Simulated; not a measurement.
# SnMg2O6Ti2B2, a composed functional +U: a self-consistent calculation at fixed positions

Program: an electronic-structure code (development build), plane waves with its own PAW datasets. The cell is a stack of two films. It was generated, and needn't be a real material.

## Input

Lengths are in Å, energies in eV and positions fractional. Keys for the starting density, mixing and convergence are left out.

```yaml
crystal:
  lattice:
    - [4.809906, 0.02982, 0.03405]
    - [2.379128, -4.13033, -0.006295]
    - [0.065638, 0.051907, 9.201219]
  atoms:
    - { symbol: Sn, position: [0.510451, 0.83044, 0.203947] }
    - { symbol: Mg, position: [0.849451, 0.138494, 0.324778] }
    - { symbol: Mg, position: [0.219858, 0.459545, 0.110752] }
    - { symbol: O, position: [0.7113, 0.694296, 0.653356] }
    - { symbol: O, position: [0.422149, 0.298393, 0.649549] }
    - { symbol: O, position: [0.02605, 0.983554, 0.64837] }
    - { symbol: O, position: [0.072302, 0.602255, 0.920707] }
    - { symbol: O, position: [0.351872, 0.027157, 0.918768] }
    - { symbol: O, position: [0.773695, 0.312642, 0.919673] }
    - { symbol: Ti, position: [0.38881, 0.668579, 0.787695] }
    - { symbol: Ti, position: [0.059043, 0.331236, 0.51283] }
    - { symbol: B, position: [0.72539, 0.001028, 0.648409] }
    - { symbol: B, position: [0.084501, 0.321843, 0.909946] }
kpoints:
  mp_grid: { grid: [4, 4, 2], shift: [0.0, 0.5, 0.0] }
magnetization:
  spin_polarized: false
scf:
  occupations: { method: fermi_dirac }
  lower_state_search: "off"
hamiltonian:
  pseudopotentials: { kind: paw }
  xc: { exchange: { slater: 0.38, rpbe: 0.62 }, correlation: lyp }
  hubbard:
    projectors: all-electron-ortho-atomic
    sites: [{ species: Ti, l: d, u_eff: 3.3 }]
basis:
  ecutwfc: 420
```

## Result

- Free energy: -18403.3873 eV per cell, -1415.6452 eV per atom (its zero depends on the PAW datasets)
- Energy extrapolated to zero smearing: -18403.3354 eV per cell
- Valence electrons: 100
- k-points at the start of the run: 16
- Spin: not polarised

Electrons near each atom are the smooth valence density's integral over a sphere (radii in Å: Sn 1.40, Mg 1.40, O 0.95, Ti 1.40, B 1.15). The spheres may overlap, only waves up to 11 Å⁻¹ are summed, and the values aren't ionic charges.

| Atom | Electrons |
|---|---|
| Sn 1 | 12.32 |
| Mg 2 | 9.06 |
| Mg 3 | 9.32 |
| O 4 | 5.81 |
| O 5 | 5.82 |
| O 6 | 5.85 |
| O 7 | 5.97 |
| O 8 | 5.85 |
| O 9 | 5.67 |
| Ti 10 | 11.02 |
| Ti 11 | 10.79 |
| B 12 | 4.47 |
| B 13 | 5.29 |

Eigenvalues of the Hubbard occupation matrices (for one spin):

- Ti 10 3d: 0.13 0.14 0.21 0.27 0.28
- Ti 11 3d: 0.04 0.07 0.11 0.20 0.85

Long-wave Fourier components of the smooth valence density, as its integral over the cell times exp(-iG·r), in electrons:

| h k l | d, Å | Re | Im |
|---|---|---|---|
| 0 0 1 | 9.200 | 4.01 | 10.9 |
| 0 0 2 | 4.600 | -7.70 | -6.17 |
| 1 0 0 | 4.182 | 0.41 | -8.11 |
| 0 1 0 | 4.145 | -4.32 | -3.06 |
| 1 1 0 | 4.138 | -3.07 | -8.60 |
| 1 0 1 | 3.833 | -4.29 | -10.5 |
| 0 1 -1 | 3.795 | -3.87 | 15.7 |
| 1 1 1 | 3.783 | -2.82 | 8.80 |
| 1 0 -1 | 3.782 | -14.5 | -10.0 |
| 1 1 -1 | 3.764 | -0.75 | -1.99 |
| 0 1 1 | 3.763 | -10.3 | 2.46 |
| 1 0 2 | 3.122 | 13.0 | 1.06 |
| 0 1 -2 | 3.096 | -15.3 | -20.6 |
| 1 1 2 | 3.087 | -6.09 | 15.8 |

This state isn't known to be the ground state.
